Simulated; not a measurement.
# Yb2Co4, a composed functional: a self-consistent calculation at fixed positions

Program: an electronic-structure code (development build), plane waves with its own PAW datasets. The cell matches entry 1524592 of the Crystallography Open Database, at 0.968 times its volume per atom.

## Input

Lengths are in Å, energies in eV and positions fractional. Keys for the starting density, mixing and convergence are left out.

```yaml
crystal:
  lattice:
    - [0.0, 3.52194486, 3.52194486]
    - [3.52194486, 0.0, 3.52194486]
    - [3.52194486, 3.52194486, 0.0]
  atoms:
    - { symbol: Yb, position: [0.0, 0.0, 0.0] }
    - { symbol: Yb, position: [0.25, 0.25, 0.25] }
    - { symbol: Co, position: [0.625, 0.625, 0.625] }
    - { symbol: Co, position: [0.125, 0.625, 0.625] }
    - { symbol: Co, position: [0.625, 0.625, 0.125] }
    - { symbol: Co, position: [0.625, 0.125, 0.625] }
kpoints:
  mp_grid: { grid: [5, 5, 5], shift: [0.0, 0.0, 0.0] }
magnetization:
  spin_polarized: false
scf:
  occupations: { method: gaussian, width: 0.147 }
  lower_state_search: "off"
hamiltonian:
  pseudopotentials: { kind: paw }
  xc: { exchange: rpw86, correlation: lda }
basis:
  ecutwfc: 420
```

## Result

- Free energy: -48618.1001 eV per cell, -8103.0167 eV per atom (its zero depends on the PAW datasets)
- Energy extrapolated to zero smearing: -48618.0108 eV per cell
- Valence electrons: 116
- k-points at the start of the run: 10
- Spin: not polarised

Electrons near each atom are the smooth valence density's integral over a sphere (radii in Å: Yb 1.40, Co 1.39). The spheres may overlap, only waves up to 11 Å⁻¹ are summed, and the values aren't ionic charges.

| Atom | Electrons |
|---|---|
| Yb 1 | 22.20 |
| Yb 2 | 22.20 |
| Co 3 | 16.90 |
| Co 4 | 16.90 |
| Co 5 | 16.90 |
| Co 6 | 16.90 |

Long-wave Fourier components of the smooth valence density, as its integral over the cell times exp(-iG·r), in electrons:

| h k l | d, Å | Re | Im |
|---|---|---|---|
| 0 0 1 | 4.067 | -1.19 | 1.19 |
| 0 1 0 | 4.067 | -1.19 | 1.19 |
| 1 0 0 | 4.067 | -1.19 | 1.19 |
| 1 1 1 | 4.067 | -1.19 | -1.19 |
| 0 1 -1 | 2.490 | 28.9 | 0.00 |
| 1 0 -1 | 2.490 | 28.9 | 0.00 |
| 1 1 2 | 2.490 | 28.9 | 0.00 |
| 1 -1 0 | 2.490 | 28.9 | 0.00 |
| 1 2 1 | 2.490 | 28.9 | 0.00 |
| 2 1 1 | 2.490 | 28.9 | 0.00 |
| 0 1 2 | 2.124 | 26.9 | 26.9 |
| 0 2 1 | 2.124 | 26.9 | 26.9 |
| 1 0 2 | 2.124 | 26.9 | 26.9 |
| 1 1 -1 | 2.124 | 26.9 | -26.9 |

This state isn't known to be the ground state.
